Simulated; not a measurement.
# CaBeN3, B3LYP: a self-consistent calculation at fixed positions

Program: an electronic-structure code (development build), plane waves with its own PAW datasets. The cell is a known structure type with other elements put in, at an estimated volume. It was generated, and needn't be a real material.

## Input

Lengths are in Å, energies in eV and positions fractional. Keys for the starting density, mixing and convergence are left out.

```yaml
crystal:
  lattice:
    - [3.514994, 0.0, 0.0]
    - [0.0, 3.514994, 0.0]
    - [0.0, 0.0, 3.514994]
  atoms:
    - { symbol: Ca, position: [0.5, 0.5, 0.5] }
    - { symbol: Be, position: [0.0, 0.0, 0.0] }
    - { symbol: "N", position: [0.0, 0.0, 0.5] }
    - { symbol: "N", position: [0.5, 0.0, 0.0] }
    - { symbol: "N", position: [0.0, 0.5, 0.0] }
kpoints:
  mp_grid: { grid: [3, 3, 3], shift: [0, 0, 0] }
magnetization:
  spin_polarized: false
scf:
  occupations: { method: fermi_dirac }
hamiltonian:
  pseudopotentials: { kind: paw }
  xc: b3lyp
basis:
  ecutwfc: 420
```

## Result

The hybrid ran on the mesh above. Its free energy and density were then corrected to a 5×5×5 mesh, by adding the change that a BLYP run showed between the two meshes.

- Free energy: -3068.0640 eV per cell, -613.6128 eV per atom (its zero depends on the PAW datasets)
- Valence electrons: 27
- k-points at the start of the run: 4
- Spin: not polarised

Electrons near each atom are the smooth valence density's integral over a sphere (radii in Å: Ca 1.40, Be 1.31, N 1.02). The spheres may overlap, only waves up to 11 Å⁻¹ are summed, and the values aren't ionic charges.

| Atom | Electrons |
|---|---|
| Ca 1 | 8.80 |
| Be 2 | 4.26 |
| N 3 | 4.68 |
| N 4 | 4.68 |
| N 5 | 4.68 |

Long-wave Fourier components of the smooth valence density, as its integral over the cell times exp(-iG·r), in electrons:

| h k l | d, Å | Re | Im |
|---|---|---|---|
| 0 0 1 | 3.515 | -1.84 | 0.00 |
| 0 1 0 | 3.515 | -1.84 | 0.00 |
| 1 0 0 | 3.515 | -1.84 | 0.00 |
| 0 1 1 | 2.486 | 2.27 | 0.00 |
| 0 1 -1 | 2.486 | 2.27 | 0.00 |
| 1 0 1 | 2.486 | 2.27 | 0.00 |
| 1 0 -1 | 2.486 | 2.27 | 0.00 |
| 1 1 0 | 2.486 | 2.27 | 0.00 |
| 1 -1 0 | 2.486 | 2.27 | 0.00 |
| 1 1 1 | 2.029 | -9.79 | 0.00 |
| 1 1 -1 | 2.029 | -9.79 | 0.00 |
| 1 -1 1 | 2.029 | -9.79 | 0.00 |
| 1 -1 -1 | 2.029 | -9.79 | 0.00 |
| 0 0 2 | 1.758 | 7.51 | 0.00 |

This state isn't known to be the ground state.
